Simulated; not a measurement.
# Cu2F8Eu4, LDA: a self-consistent calculation at fixed positions

Program: an electronic-structure code (development build), plane waves with its own PAW datasets. The cell is a known structure type with other elements put in, then strained and with its atoms displaced. It was generated, and needn't be a real material.

## Input

Lengths are in Å, energies in eV and positions fractional. Keys for the starting density, mixing and convergence are left out.

```yaml
crystal:
  lattice:
    - [3.413676, -0.03786, -0.058009]
    - [-0.108586, 10.054535, 0.143932]
    - [-0.354309, 0.088949, 5.969433]
  atoms:
    - { symbol: Cu, position: [0.001764, 0.007422, 0.001089] }
    - { symbol: Cu, position: [0.013813, 0.500767, 0.50094] }
    - { symbol: F, position: [0.569206, 0.453128, 0.276478] }
    - { symbol: F, position: [0.441488, 0.948137, 0.228688] }
    - { symbol: F, position: [0.427438, 0.542604, 0.729626] }
    - { symbol: F, position: [0.569341, 0.048953, 0.772482] }
    - { symbol: Eu, position: [0.515707, 0.186355, 0.431502] }
    - { symbol: Eu, position: [0.484456, 0.686528, 0.086912] }
    - { symbol: Eu, position: [0.493804, 0.813587, 0.575693] }
    - { symbol: Eu, position: [0.526701, 0.320584, 0.92197] }
    - { symbol: F, position: [0.021896, 0.18947, 0.134126] }
    - { symbol: F, position: [0.990573, 0.686991, 0.379353] }
    - { symbol: F, position: [0.974852, 0.807643, 0.8693] }
    - { symbol: F, position: [0.007429, 0.311652, 0.618928] }
kpoints:
  mp_grid: { grid: [5, 2, 3], shift: [0.0, 0.0, 0.5] }
magnetization:
  spin_polarized: false
scf:
  occupations: { method: fermi_dirac }
  lower_state_search: "off"
hamiltonian:
  pseudopotentials: { kind: paw }
  xc: lda
basis:
  ecutwfc: 420
```

## Result

- Free energy: -53709.7657 eV per cell, -3836.4118 eV per atom (its zero depends on the PAW datasets)
- Energy extrapolated to zero smearing: -53708.1819 eV per cell
- Valence electrons: 162
- k-points at the start of the run: 16
- Spin: not polarised

Electrons near each atom are the smooth valence density's integral over a sphere (radii in Å: Cu 1.40, F 0.96, Eu 1.40). The spheres may overlap, only waves up to 11 Å⁻¹ are summed, and the values aren't ionic charges.

| Atom | Electrons |
|---|---|
| Cu 1 | 18.66 |
| Cu 2 | 18.89 |
| F 3 | 6.67 |
| F 4 | 6.66 |
| F 5 | 6.68 |
| F 6 | 6.67 |
| Eu 7 | 14.94 |
| Eu 8 | 14.92 |
| Eu 9 | 14.93 |
| Eu 10 | 14.90 |
| F 11 | 6.72 |
| F 12 | 6.73 |
| F 13 | 6.71 |
| F 14 | 6.73 |

Long-wave Fourier components of the smooth valence density, as its integral over the cell times exp(-iG·r), in electrons:

| h k l | d, Å | Re | Im |
|---|---|---|---|
| 0 1 0 | 10.050 | -1.04 | -0.51 |
| 0 0 1 | 5.961 | -1.73 | -0.24 |
| 0 1 1 | 5.191 | 26.4 | -0.61 |
| 0 1 -1 | 5.064 | 24.3 | -0.36 |
| 0 2 0 | 5.025 | 0.38 | -0.71 |
| 0 2 1 | 3.896 | -13.2 | 0.18 |
| 0 2 -1 | 3.790 | 15.3 | -1.17 |
| 1 0 0 | 3.404 | -10.2 | 0.32 |
| 0 3 0 | 3.350 | -0.41 | -3.56 |
| 1 -1 0 | 3.244 | -4.34 | 2.44 |
| 1 1 0 | 3.204 | 4.44 | 0.55 |
| 1 0 -1 | 3.057 | 1.24 | 1.08 |
| 0 0 2 | 2.980 | 29.8 | -0.94 |
| 0 3 1 | 2.956 | 50.7 | -4.24 |

This state isn't known to be the ground state.
